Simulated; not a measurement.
# Bi2CdF4Lu, PBE: a self-consistent calculation at fixed positions

Program: an electronic-structure code (development build), plane waves with its own PAW datasets. The cell is a known structure type with other elements put in, then strained and with its atoms displaced. It was generated, and needn't be a real material.

## Input

Lengths are in Å, energies in eV and positions fractional. Keys for the starting density, mixing and convergence are left out.

```yaml
crystal:
  lattice:
    - [3.666212, 0.026639, -0.099573]
    - [0.026639, 3.802939, -0.101684]
    - [-0.245481, -0.250684, 9.626413]
  atoms:
    - { symbol: Bi, position: [0.488315, 0.502278, 0.749002] }
    - { symbol: Bi, position: [0.512075, 0.509582, 0.260878] }
    - { symbol: Cd, position: [0.01988, 0.00461, 0.499774] }
    - { symbol: F, position: [0.498824, 0.998938, 0.858489] }
    - { symbol: F, position: [0.991594, 0.503997, 0.854241] }
    - { symbol: F, position: [0.495144, 0.003515, 0.14268] }
    - { symbol: F, position: [0.002864, 0.506735, 0.13815] }
    - { symbol: Lu, position: [0.007678, 0.993795, 0.999561] }
kpoints:
  mp_grid: { grid: [5, 5, 2], shift: [0.5, 0.5, 0.0] }
magnetization:
  spin_polarized: false
scf:
  occupations: { method: fermi_dirac }
  lower_state_search: "off"
hamiltonian:
  pseudopotentials: { kind: paw }
  xc: pbe
basis:
  ecutwfc: 420
```

## Result

- Free energy: -51010.2419 eV per cell, -6376.2802 eV per atom (its zero depends on the PAW datasets)
- Energy extrapolated to zero smearing: -51010.2119 eV per cell
- Valence electrons: 103
- k-points at the start of the run: 26
- Spin: not polarised

Electrons near each atom are the smooth valence density's integral over a sphere (radii in Å: Bi 1.40, Cd 1.40, F 0.96, Lu 1.40). The spheres may overlap, only waves up to 11 Å⁻¹ are summed, and the values aren't ionic charges.

| Atom | Electrons |
|---|---|
| Bi 1 | 13.03 |
| Bi 2 | 12.91 |
| Cd 3 | 18.61 |
| F 4 | 6.84 |
| F 5 | 6.87 |
| F 6 | 6.82 |
| F 7 | 6.83 |
| Lu 8 | 22.97 |

Long-wave Fourier components of the smooth valence density, as its integral over the cell times exp(-iG·r), in electrons:

| h k l | d, Å | Re | Im |
|---|---|---|---|
| 0 0 1 | 9.606 | 20.6 | 0.23 |
| 0 0 2 | 4.803 | 10.2 | 1.43 |
| 0 1 0 | 3.799 | 15.1 | 1.35 |
| 1 0 0 | 3.662 | 15.0 | -2.81 |
| 0 1 -1 | 3.597 | 4.03 | 1.53 |
| 1 0 -1 | 3.483 | 3.51 | 0.70 |
| 0 1 1 | 3.471 | 4.71 | 1.10 |
| 1 0 1 | 3.364 | 5.28 | 1.03 |
| 0 0 3 | 3.202 | -13.8 | -0.66 |
| 0 1 -2 | 3.058 | 46.9 | 0.39 |
| 1 0 -2 | 2.988 | 46.5 | -1.55 |
| 0 1 2 | 2.907 | 44.9 | -1.02 |
| 1 0 2 | 2.842 | 43.5 | -3.36 |
| 1 1 0 | 2.653 | 21.5 | -2.49 |

This state isn't known to be the ground state.
